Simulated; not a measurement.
# Pr2P2, r2SCAN +U: a self-consistent calculation at fixed positions

Program: an electronic-structure code (development build), plane waves with its own PAW datasets. The cell is strained, with displaced atoms. It was generated, and needn't be a real material.

## Input

Lengths are in Å, energies in eV and positions fractional. Keys for the starting density, mixing and convergence are left out.

```yaml
crystal:
  lattice:
    - [-2.860202, 5.818327, 2.872937]
    - [2.916082, 0.010024, 2.90877]
    - [2.906877, 2.922887, 0.019229]
  atoms:
    - { symbol: Pr, position: [0.974159, 0.970995, 0.094746] }
    - { symbol: Pr, position: [0.493952, 0.506065, 0.94834] }
    - { symbol: P, position: [0.23136, 0.729321, 0.558474] }
    - { symbol: P, position: [0.736431, 0.222164, 0.500152] }
kpoints:
  mp_grid: { grid: [3, 5, 5], shift: [0.0, 0.0, 0.5] }
magnetization:
  spin_polarized: false
scf:
  occupations: { method: cold, width: 0.0624 }
hamiltonian:
  pseudopotentials: { kind: paw }
  xc: r2scan
  hubbard:
    projectors: all-electron-ortho-atomic
    sites: [{ species: Pr, l: f, u_eff: 2.34 }]
basis:
  ecutwfc: 500
```

## Result

- Free energy: -15417.7537 eV per cell, -3854.4384 eV per atom (its zero depends on the PAW datasets)
- Energy extrapolated to zero smearing: -15417.7537 eV per cell
- Valence electrons: 36
- k-points at the start of the run: 38
- Spin: not polarised

Electrons near each atom are the smooth valence density's integral over a sphere (radii in Å: Pr 1.40, P 1.39). The spheres may overlap, only waves up to 11 Å⁻¹ are summed, and the values aren't ionic charges.

| Atom | Electrons |
|---|---|
| Pr 1 | 10.44 |
| Pr 2 | 10.43 |
| P 3 | 4.65 |
| P 4 | 4.78 |

Eigenvalues of the Hubbard occupation matrices (for one spin):

- Pr 1 4f: 0.01 0.01 0.01 0.03 0.03 0.04 0.97
- Pr 2 4f: 0.01 0.01 0.01 0.03 0.03 0.03 0.98

Long-wave Fourier components of the smooth valence density, as the integral over the cell of the density times exp(-iG·r), in electrons:

| h k l | d, Å | Re | Im |
|---|---|---|---|
| 1 0 0 | 6.656 | 0.01 | 1.30 |
| 0 1 1 | 3.514 | -1.37 | -4.63 |
| 1 0 1 | 3.511 | 0.69 | -5.39 |
| 0 1 0 | 3.499 | 0.02 | 1.49 |
| 1 1 1 | 3.371 | 7.81 | 0.12 |
| 1 -1 0 | 3.356 | 8.22 | 0.64 |
| 0 0 1 | 3.341 | 6.91 | -0.71 |
| 2 0 0 | 3.328 | 7.91 | 1.60 |
| 2 0 1 | 2.913 | 13.5 | 0.70 |
| 1 -1 -1 | 2.897 | 12.9 | 1.99 |
| 1 1 0 | 2.890 | 13.5 | 2.67 |
| 2 1 1 | 2.671 | 0.79 | -2.05 |
| 2 -1 0 | 2.663 | -0.17 | 0.10 |
| 1 0 -1 | 2.643 | -1.60 | 4.34 |

This state isn't known to be the ground state. Spin polarisation was switched off, and a magnetic state may lie much lower.
